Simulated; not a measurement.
# Cd2Au2, PBE: a self-consistent calculation at fixed positions

Program: an electronic-structure code (development build), plane waves with its own PAW datasets. The cell is strained, with displaced atoms. It was generated, and needn't be a real material.

## Input

Lengths are in Å, energies in eV and positions fractional. Keys for the starting density, mixing and convergence are left out.

```yaml
crystal:
  lattice:
    - [4.807347, -0.011968, 0.012938]
    - [-0.007923, 3.178798, -0.043354]
    - [0.01321, -0.066865, 4.870192]
  atoms:
    - { symbol: Cd, position: [0.270502, 0.012802, 0.341497] }
    - { symbol: Cd, position: [0.756804, 0.975932, 0.679066] }
    - { symbol: Au, position: [0.263854, 0.474086, 0.810153] }
    - { symbol: Au, position: [0.736789, 0.527817, 0.204393] }
kpoints:
  mp_grid: { grid: [4, 6, 4], shift: [0.5, 0.5, 0.5] }
magnetization:
  spin_polarized: false
scf:
  occupations: { method: fermi_dirac }
  lower_state_search: "off"
hamiltonian:
  pseudopotentials: { kind: paw }
  xc: pbe
basis:
  ecutwfc: 420
```

## Result

- Free energy: -42808.0318 eV per cell, -10702.0079 eV per atom (its zero depends on the PAW datasets)
- Energy extrapolated to zero smearing: -42808.0204 eV per cell
- Valence electrons: 78
- k-points at the start of the run: 48
- Spin: not polarised

Electrons near each atom are the smooth valence density's integral over a sphere (radii in Å: Cd 1.40, Au 1.40). The spheres may overlap, only waves up to 11 Å⁻¹ are summed, and the values aren't ionic charges.

| Atom | Electrons |
|---|---|
| Cd 1 | 18.84 |
| Cd 2 | 18.83 |
| Au 3 | 17.85 |
| Au 4 | 17.85 |

Long-wave Fourier components of the smooth valence density, as its integral over the cell times exp(-iG·r), in electrons:

| h k l | d, Å | Re | Im |
|---|---|---|---|
| 0 0 1 | 4.869 | -6.28 | 0.60 |
| 1 0 0 | 4.807 | -4.09 | 0.13 |
| 1 0 1 | 3.430 | -0.72 | 2.59 |
| 1 0 -1 | 3.412 | 0.80 | -1.66 |
| 0 1 0 | 3.178 | 3.46 | 1.13 |
| 0 1 -1 | 2.695 | -19.6 | -1.36 |
| 1 -1 0 | 2.657 | 7.02 | -0.19 |
| 1 1 0 | 2.645 | -5.62 | 0.21 |
| 0 1 1 | 2.628 | -17.5 | 0.59 |
| 0 0 2 | 2.434 | -26.5 | 2.88 |
| 2 0 0 | 2.404 | -40.3 | 3.89 |
| 1 -1 1 | 2.358 | -34.6 | 4.32 |
| 1 1 -1 | 2.344 | 36.9 | 0.91 |
| 1 -1 -1 | 2.307 | 35.4 | -0.15 |

This state isn't known to be the ground state.
